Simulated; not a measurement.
# SiBe2Cl6, r2SCAN: a self-consistent calculation at fixed positions

Program: an electronic-structure code (development build), plane waves with its own PAW datasets. The cell is a known structure type with other elements put in, at an estimated volume. It was generated, and needn't be a real material.

## Input

Lengths are in Å, energies in eV and positions fractional. Keys for the starting density, mixing and convergence are left out.

```yaml
crystal:
  lattice:
    - [0.0, 4.349975, 4.349975]
    - [4.349975, 0.0, 4.349975]
    - [4.349975, 4.349975, 0.0]
  atoms:
    - { symbol: Si, position: [0.0, 0.0, 0.0] }
    - { symbol: Be, position: [0.25, 0.25, 0.25] }
    - { symbol: Be, position: [0.75, 0.75, 0.75] }
    - { symbol: Cl, position: [0.7905, 0.2095, 0.2095] }
    - { symbol: Cl, position: [0.2095, 0.7905, 0.2095] }
    - { symbol: Cl, position: [0.2095, 0.7905, 0.7905] }
    - { symbol: Cl, position: [0.7905, 0.2095, 0.7905] }
    - { symbol: Cl, position: [0.2095, 0.2095, 0.7905] }
    - { symbol: Cl, position: [0.7905, 0.7905, 0.2095] }
kpoints:
  mp_grid: { grid: [4, 4, 4], shift: [0.0, 0.0, 0.0] }
magnetization:
  spin_polarized: false
scf:
  occupations: { method: fermi_dirac }
  lower_state_search: "off"
hamiltonian:
  pseudopotentials: { kind: paw }
  xc: r2scan
basis:
  ecutwfc: 500
```

## Result

- Free energy: -7317.2028 eV per cell, -813.0225 eV per atom (its zero depends on the PAW datasets)
- Energy extrapolated to zero smearing: -7317.1573 eV per cell
- Valence electrons: 50
- k-points at the start of the run: 8
- Spin: not polarised

Electrons near each atom are the smooth valence density's integral over a sphere (radii in Å: Si 1.40, Be 1.31, Cl 1.28). The spheres may overlap, only waves up to 11 Å⁻¹ are summed, and the values aren't ionic charges.

| Atom | Electrons |
|---|---|
| Si 1 | 8.69 |
| Be 2 | 0.90 |
| Be 3 | 0.90 |
| Cl 4 | 6.67 |
| Cl 5 | 6.67 |
| Cl 6 | 6.67 |
| Cl 7 | 6.67 |
| Cl 8 | 6.67 |
| Cl 9 | 6.67 |

Long-wave Fourier components of the smooth valence density, as its integral over the cell times exp(-iG·r), in electrons:

| h k l | d, Å | Re | Im |
|---|---|---|---|
| 0 0 1 | 5.023 | 10.8 | 0.00 |
| 0 1 0 | 5.023 | 10.8 | 0.00 |
| 1 0 0 | 5.023 | 10.8 | 0.00 |
| 1 1 1 | 5.023 | 10.8 | 0.00 |
| 0 1 1 | 4.350 | 11.8 | 0.00 |
| 1 0 1 | 4.350 | 11.8 | 0.00 |
| 1 1 0 | 4.350 | 11.8 | 0.00 |
| 0 1 -1 | 3.076 | -3.64 | 0.00 |
| 1 0 -1 | 3.076 | -3.64 | 0.00 |
| 1 1 2 | 3.076 | -3.64 | 0.00 |
| 1 2 1 | 3.076 | -3.64 | 0.00 |
| 1 -1 0 | 3.076 | -3.64 | 0.00 |
| 2 1 1 | 3.076 | -3.64 | 0.00 |
| 0 1 2 | 2.623 | -0.28 | 0.00 |

This state isn't known to be the ground state.
